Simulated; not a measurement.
# Cs3F6Zn, PBE with spin-orbit coupling: a self-consistent calculation at fixed positions

Program: an electronic-structure code (development build), plane waves with its own PAW datasets. The cell is a known structure type with other elements put in, at an estimated volume. It was generated, and needn't be a real material.

## Input

Lengths are in Å, energies in eV and positions fractional. Keys for the starting density, mixing and convergence are left out.

```yaml
crystal:
  lattice:
    - [0.0, 6.380735, 0.0]
    - [6.380735, 0.0, 0.0]
    - [3.190368, 3.190368, -4.607223]
  atoms:
    - { symbol: Cs, position: [0.5, 0.5, 0.0] }
    - { symbol: F, position: [0.21, 0.21, 0.58] }
    - { symbol: F, position: [0.79, 0.79, 0.42] }
    - { symbol: Cs, position: [0.75, 0.25, 0.5] }
    - { symbol: Cs, position: [0.25, 0.75, 0.5] }
    - { symbol: F, position: [0.0, 0.29, 0.0] }
    - { symbol: F, position: [0.29, 0.0, 0.0] }
    - { symbol: F, position: [0.0, 0.71, 0.0] }
    - { symbol: F, position: [0.71, 0.0, 0.0] }
    - { symbol: Zn, position: [0.0, 0.0, 0.0] }
kpoints:
  mp_grid: { grid: [4, 4, 4], shift: [0.0, 0.0, 0.5] }
magnetization:
  noncollinear: true
  spin_orbit: true
scf:
  occupations: { method: fermi_dirac }
hamiltonian:
  pseudopotentials: { kind: paw_fr }
  xc: pbe
basis:
  ecutwfc: 420
```

## Result

- Free energy: -25199.8952 eV per cell, -2519.9895 eV per atom (its zero depends on the PAW datasets)
- Energy extrapolated to zero smearing: -25199.8068 eV per cell
- Valence electrons: 81
- k-points at the start of the run: 64 (the crystal's symmetry wasn't imposed)
- Spin: spinor wavefunctions, with every site's spin moment under 0.01 μB

Electrons near each atom are the smooth valence density's integral over a sphere (radii in Å: Cs 1.40, F 0.96, Zn 1.40). The spheres may overlap, only waves up to 11 Å⁻¹ are summed, and the values aren't ionic charges.

| Atom | Electrons |
|---|---|
| Cs 1 | 6.72 |
| F 2 | 6.70 |
| F 3 | 6.70 |
| Cs 4 | 6.76 |
| Cs 5 | 6.76 |
| F 6 | 6.71 |
| F 7 | 6.71 |
| F 8 | 6.71 |
| F 9 | 6.71 |
| Zn 10 | 12.84 |

Long-wave Fourier components of the smooth valence density, as its integral over the cell times exp(-iG·r), in electrons:

| h k l | d, Å | Re | Im |
|---|---|---|---|
| 0 1 1 | 5.246 | 17.4 | 0.00 |
| 1 0 1 | 5.246 | 17.4 | 0.00 |
| 0 1 0 | 5.246 | 17.4 | 0.00 |
| 1 0 0 | 5.246 | 17.4 | 0.00 |
| 0 0 1 | 4.607 | 18.7 | 0.00 |
| 1 -1 0 | 4.512 | 10.8 | 0.00 |
| 1 1 1 | 4.512 | 10.8 | 0.00 |
| 1 1 2 | 3.224 | 3.15 | 0.00 |
| 1 -1 1 | 3.224 | 3.15 | 0.00 |
| 1 -1 -1 | 3.224 | 3.15 | 0.00 |
| 1 1 0 | 3.224 | 3.15 | 0.00 |
| 0 2 1 | 3.190 | 31.6 | 0.00 |
| 2 0 1 | 3.190 | 31.6 | 0.00 |
| 0 1 2 | 2.768 | 6.09 | 0.00 |

A later search on this cell and these settings reached a state 2.2 meV per atom lower, so the state above isn't the ground state.
